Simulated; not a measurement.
# NaPt4Ga3, PBE: a self-consistent calculation at fixed positions

Program: an electronic-structure code (development build), plane waves with its own PAW datasets. The cell is a known structure type with other elements put in, then strained and with its atoms displaced. It was generated, and needn't be a real material.

## Input

Lengths are in Å, energies in eV and positions fractional. Keys for the starting density, mixing and convergence are left out.

```yaml
crystal:
  lattice:
    - [2.054507, 3.557585, -0.02009]
    - [-2.0267, 3.541531, -0.073312]
    - [0.130549, -2.508039, 10.59712]
  atoms:
    - { symbol: Na, position: [0.475578, 0.539205, 0.523186] }
    - { symbol: Pt, position: [0.13457, 0.043017, 0.248499] }
    - { symbol: Pt, position: [0.871077, 0.880198, 0.724816] }
    - { symbol: Pt, position: [0.306079, 0.267073, 0.877991] }
    - { symbol: Pt, position: [0.615857, 0.770655, 0.079369] }
    - { symbol: Ga, position: [0.24489, 0.221321, 0.672994] }
    - { symbol: Ga, position: [0.804611, 0.796398, 0.316735] }
    - { symbol: Ga, position: [0.961273, 0.969271, 0.984601] }
kpoints:
  mp_grid: { grid: [5, 5, 2], shift: [0.0, 0.0, 0.0] }
magnetization:
  spin_polarized: false
scf:
  occupations: { method: fermi_dirac }
  lower_state_search: "off"
hamiltonian:
  pseudopotentials: { kind: paw }
  xc: pbe
basis:
  ecutwfc: 420
```

## Result

- Free energy: -62928.4845 eV per cell, -7866.0606 eV per atom (its zero depends on the PAW datasets)
- Energy extrapolated to zero smearing: -62928.4423 eV per cell
- Valence electrons: 120
- k-points at the start of the run: 26
- Spin: not polarised

Electrons near each atom are the smooth valence density's integral over a sphere (radii in Å: Na 1.40, Pt 1.40, Ga 1.40). The spheres may overlap, only waves up to 11 Å⁻¹ are summed, and the values aren't ionic charges.

| Atom | Electrons |
|---|---|
| Na 1 | 8.36 |
| Pt 2 | 17.04 |
| Pt 3 | 17.17 |
| Pt 4 | 17.17 |
| Pt 5 | 17.04 |
| Ga 6 | 12.97 |
| Ga 7 | 12.29 |
| Ga 8 | 12.40 |

Long-wave Fourier components of the smooth valence density, as its integral over the cell times exp(-iG·r), in electrons:

| h k l | d, Å | Re | Im |
|---|---|---|---|
| 0 0 1 | 10.560 | 17.9 | 5.62 |
| 0 0 2 | 5.280 | -16.1 | -3.63 |
| 1 1 -1 | 3.537 | 17.6 | 6.22 |
| 1 0 0 | 3.532 | 9.29 | -2.98 |
| 0 0 3 | 3.520 | 20.2 | 5.92 |
| 0 1 0 | 3.489 | 28.4 | 8.44 |
| 0 1 -1 | 3.467 | -5.82 | 7.12 |
| 1 0 -1 | 3.457 | -8.37 | 2.77 |
| 1 1 0 | 3.443 | -16.3 | 5.86 |
| 1 1 -2 | 3.271 | 29.7 | -2.40 |
| 1 0 1 | 3.251 | 13.2 | 0.41 |
| 0 1 1 | 3.178 | 31.3 | -4.15 |
| 0 1 -2 | 3.128 | -27.0 | 4.87 |
| 1 0 -2 | 3.084 | -23.5 | -1.37 |

This state isn't known to be the ground state.
